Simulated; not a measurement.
# Si4Zr4O16F, PBE: a self-consistent calculation at fixed positions

Program: an electronic-structure code (development build), plane waves with its own PAW datasets. The cell is a crystal's, with a point defect. It was generated, and needn't be a real material.

## Input

Lengths are in Å, energies in eV and positions fractional. Keys for the starting density, mixing and convergence are left out.

```yaml
crystal:
  lattice:
    - [-6.866944, -0.003916, 6.215435]
    - [3.446612, -3.42845, 3.124447]
    - [3.456057, 3.443424, 3.130573]
  atoms:
    - { symbol: Si, position: [0.327735, 0.581134, 0.04099] }
    - { symbol: Si, position: [0.814927, 0.049541, 0.569873] }
    - { symbol: Si, position: [0.175208, 0.913454, 0.454668] }
    - { symbol: Si, position: [0.678807, 0.429493, 0.938592] }
    - { symbol: Zr, position: [0.071592, 0.299415, 0.83206] }
    - { symbol: Zr, position: [0.54703, 0.773484, 0.322264] }
    - { symbol: Zr, position: [0.453803, 0.216729, 0.67105] }
    - { symbol: Zr, position: [0.926547, 0.640653, 0.180904] }
    - { symbol: O, position: [0.101758, 0.036637, 0.159272] }
    - { symbol: O, position: [0.606277, 0.537413, 0.690853] }
    - { symbol: O, position: [0.130438, 0.539789, 0.073059] }
    - { symbol: O, position: [0.641613, 0.072439, 0.567143] }
    - { symbol: O, position: [0.09637, 0.688137, 0.531109] }
    - { symbol: O, position: [0.617077, 0.156631, 0.040051] }
    - { symbol: O, position: [0.323375, 0.372271, 0.877551] }
    - { symbol: O, position: [0.795896, 0.852571, 0.388153] }
    - { symbol: O, position: [0.381098, 0.490292, 0.320984] }
    - { symbol: O, position: [0.892349, 0.961574, 0.792471] }
    - { symbol: O, position: [0.176506, 0.126267, 0.604112] }
    - { symbol: O, position: [0.681859, 0.589298, 0.13825] }
    - { symbol: O, position: [0.409897, 0.819148, 0.945265] }
    - { symbol: O, position: [0.897617, 0.33737, 0.448724] }
    - { symbol: O, position: [0.371898, 0.916193, 0.446151] }
    - { symbol: O, position: [0.865423, 0.459338, 0.921373] }
    - { symbol: F, position: [0.703264, 0.384504, 0.43345] }
kpoints:
  mp_grid: { grid: [2, 3, 3], shift: [0.5, 0.0, 0.5] }
magnetization:
  spin_polarized: false
scf:
  occupations: { method: fermi_dirac, width: 0.087 }
  lower_state_search: "off"
hamiltonian:
  pseudopotentials: { kind: paw }
  xc: pbe
total_charge: -2
basis:
  ecutwfc: 420
```

## Result

- Free energy: -29165.3178 eV per cell, -1166.6127 eV per atom (its zero depends on the PAW datasets)
- Energy extrapolated to zero smearing: -29165.2139 eV per cell
- Valence electrons: 169
- k-points at the start of the run: 9
- Spin: not polarised

Electrons near each atom are the smooth valence density's integral over a sphere (radii in Å: Si 1.40, Zr 1.40, O 0.95, F 0.96). The spheres may overlap, only waves up to 11 Å⁻¹ are summed, and the values aren't ionic charges.

| Atom | Electrons |
|---|---|
| Si 1 | 7.04 |
| Si 2 | 7.76 |
| Si 3 | 7.09 |
| Si 4 | 7.56 |
| Zr 5 | 9.97 |
| Zr 6 | 10.01 |
| Zr 7 | 9.93 |
| Zr 8 | 10.12 |
| O 9 | 5.79 |
| O 10 | 5.97 |
| O 11 | 5.75 |
| O 12 | 5.87 |
| O 13 | 6.01 |
| O 14 | 5.84 |
| O 15 | 5.79 |
| O 16 | 5.75 |
| O 17 | 5.91 |
| O 18 | 6.02 |
| O 19 | 5.79 |
| O 20 | 5.88 |
| O 21 | 5.93 |
| O 22 | 5.84 |
| O 23 | 5.74 |
| O 24 | 5.82 |
| F 25 | 6.88 |

Long-wave Fourier components of the smooth valence density, as its integral over the cell times exp(-iG·r), in electrons:

| h k l | d, Å | Re | Im |
|---|---|---|---|
| 1 0 0 | 9.217 | -3.49 | 8.68 |
| 0 0 1 | 5.529 | -7.59 | -1.78 |
| 0 1 0 | 5.512 | -12.2 | -3.59 |
| 1 0 -1 | 4.870 | 0.79 | -6.08 |
| 1 -1 0 | 4.857 | -1.04 | -4.23 |
| 0 1 1 | 4.635 | 12.4 | 7.64 |
| 1 0 1 | 4.622 | 17.8 | -5.97 |
| 1 1 0 | 4.614 | -7.09 | -7.26 |
| 2 0 0 | 4.608 | 7.35 | -4.90 |
| 1 -1 -1 | 4.315 | 2.64 | 1.27 |
| 1 1 1 | 3.986 | -14.0 | 0.66 |
| 2 0 -1 | 3.648 | 5.48 | -1.67 |
| 2 -1 0 | 3.642 | 9.67 | -5.68 |
| 2 -1 -1 | 3.442 | 38.8 | -0.40 |

This state isn't known to be the ground state.
